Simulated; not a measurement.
# CoFe, HSE06: a self-consistent calculation at fixed positions

Program: an electronic-structure code (development build), plane waves with its own PAW datasets. The cell matches entry 9004229 of the Crystallography Open Database, at 0.976 times its volume per atom.

## Input

Lengths are in Å, energies in eV and positions fractional. Keys for the starting density, mixing and convergence are left out.

```yaml
crystal:
  lattice:
    - [2.834305, 0.0, 0.0]
    - [0.0, 2.834305, 0.0]
    - [0.0, 0.0, 2.834305]
  atoms:
    - { symbol: Co, position: [0.0, 0.0, 0.0] }
    - { symbol: Fe, position: [0.5, 0.5, 0.5] }
kpoints:
  mp_grid: { grid: [4, 4, 4], shift: [0, 0, 0] }
magnetization:
  spin_polarized: false
scf:
  occupations: { method: fermi_dirac }
hamiltonian:
  pseudopotentials: { kind: paw }
  xc: hse06
basis:
  ecutwfc: 420
```

## Result

The hybrid ran on the mesh above. Its free energy and density were then corrected to a 6×6×6 mesh, by adding the change that a PBE run showed between the two meshes.

- Free energy: -9599.2193 eV per cell, -4799.6096 eV per atom (its zero depends on the PAW datasets)
- Valence electrons: 33
- k-points at the start of the run: 10
- Spin: not polarised

Electrons near each atom are the smooth valence density's integral over a sphere (radii in Å: Co 1.39, Fe 1.40). The spheres may overlap, only waves up to 11 Å⁻¹ are summed, and the values aren't ionic charges.

| Atom | Electrons |
|---|---|
| Co 1 | 16.86 |
| Fe 2 | 15.94 |

Long-wave Fourier components of the smooth valence density, as its integral over the cell times exp(-iG·r), in electrons:

| h k l | d, Å | Re | Im |
|---|---|---|---|
| 0 0 1 | 2.834 | 1.19 | 0.00 |
| 0 1 0 | 2.834 | 1.19 | 0.00 |
| 1 0 0 | 2.834 | 1.19 | 0.00 |
| 0 1 1 | 2.004 | 17.9 | 0.00 |
| 0 1 -1 | 2.004 | 17.9 | 0.00 |
| 1 0 1 | 2.004 | 17.9 | 0.00 |
| 1 0 -1 | 2.004 | 17.9 | 0.00 |
| 1 1 0 | 2.004 | 17.9 | 0.00 |
| 1 -1 0 | 2.004 | 17.9 | 0.00 |
| 1 1 1 | 1.636 | 1.16 | 0.00 |
| 1 1 -1 | 1.636 | 1.16 | 0.00 |
| 1 -1 1 | 1.636 | 1.16 | 0.00 |
| 1 -1 -1 | 1.636 | 1.16 | 0.00 |
| 0 0 2 | 1.417 | 12.0 | 0.00 |

A later search on this cell and these settings reached a state 327 meV per atom lower, so the state above isn't the ground state.
